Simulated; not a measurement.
# BrSmBi2O4Ga, PBE: a self-consistent calculation at fixed positions

Program: an electronic-structure code (development build), plane waves with its own PAW datasets. The cell is a crystal's, with a point defect. It was generated, and needn't be a real material.

## Input

Lengths are in Å, energies in eV and positions fractional. Keys for the starting density, mixing and convergence are left out.

```yaml
crystal:
  lattice:
    - [4.124222, -0.004367, 0.006965]
    - [-0.004367, 4.126723, -0.007057]
    - [0.016384, -0.0166, 9.656095]
  atoms:
    - { symbol: Br, position: [0.028716, 0.972626, 0.510517] }
    - { symbol: Sm, position: [0.000136, 0.989073, 0.994966] }
    - { symbol: Bi, position: [0.480572, 0.485001, 0.730485] }
    - { symbol: Bi, position: [0.484871, 0.494044, 0.275359] }
    - { symbol: O, position: [0.509716, 0.998244, 0.837083] }
    - { symbol: O, position: [0.993683, 0.515497, 0.835501] }
    - { symbol: O, position: [0.480423, 0.968808, 0.167009] }
    - { symbol: O, position: [0.017028, 0.500006, 0.158807] }
    - { symbol: Ga, position: [0.536457, 0.739968, 0.509672] }
kpoints:
  mp_grid: { grid: [5, 4, 2], shift: [0.5, 0.0, 0.0] }
magnetization:
  spin_polarized: false
scf:
  occupations: { method: fermi_dirac }
  lower_state_search: "off"
hamiltonian:
  pseudopotentials: { kind: paw }
  xc: pbe
basis:
  ecutwfc: 420
```

## Result

- Free energy: -41868.2769 eV per cell, -4652.0308 eV per atom (its zero depends on the PAW datasets)
- Energy extrapolated to zero smearing: -41867.8643 eV per cell
- Valence electrons: 90
- k-points at the start of the run: 22
- Spin: not polarised

Electrons near each atom are the smooth valence density's integral over a sphere (radii in Å: Br 1.40, Sm 1.40, Bi 1.40, O 0.95, Ga 1.40). The spheres may overlap, only waves up to 11 Å⁻¹ are summed, and the values aren't ionic charges.

| Atom | Electrons |
|---|---|
| Br 1 | 6.31 |
| Sm 2 | 13.51 |
| Bi 3 | 12.87 |
| Bi 4 | 12.81 |
| O 5 | 5.59 |
| O 6 | 5.59 |
| O 7 | 5.57 |
| O 8 | 5.56 |
| Ga 9 | 12.75 |

Long-wave Fourier components of the smooth valence density, as its integral over the cell times exp(-iG·r), in electrons:

| h k l | d, Å | Re | Im |
|---|---|---|---|
| 0 0 1 | 9.656 | 4.35 | 1.73 |
| 0 0 2 | 4.828 | -3.85 | -0.49 |
| 0 1 0 | 4.127 | -5.82 | 12.2 |
| 1 0 0 | 4.124 | -15.2 | -1.28 |
| 0 1 -1 | 3.799 | 9.61 | -9.58 |
| 1 0 1 | 3.797 | 18.3 | -1.54 |
| 0 1 1 | 3.790 | 10.0 | -8.65 |
| 1 0 -1 | 3.788 | 20.7 | -1.79 |
| 0 0 3 | 3.219 | -15.2 | 2.70 |
| 0 1 -2 | 3.142 | 25.3 | 10.7 |
| 1 0 2 | 3.141 | 17.8 | 3.91 |
| 0 1 2 | 3.132 | 28.0 | 10.7 |
| 1 0 -2 | 3.131 | 20.1 | 3.08 |
| 1 -1 0 | 2.920 | 11.3 | 8.20 |

This state isn't known to be the ground state.
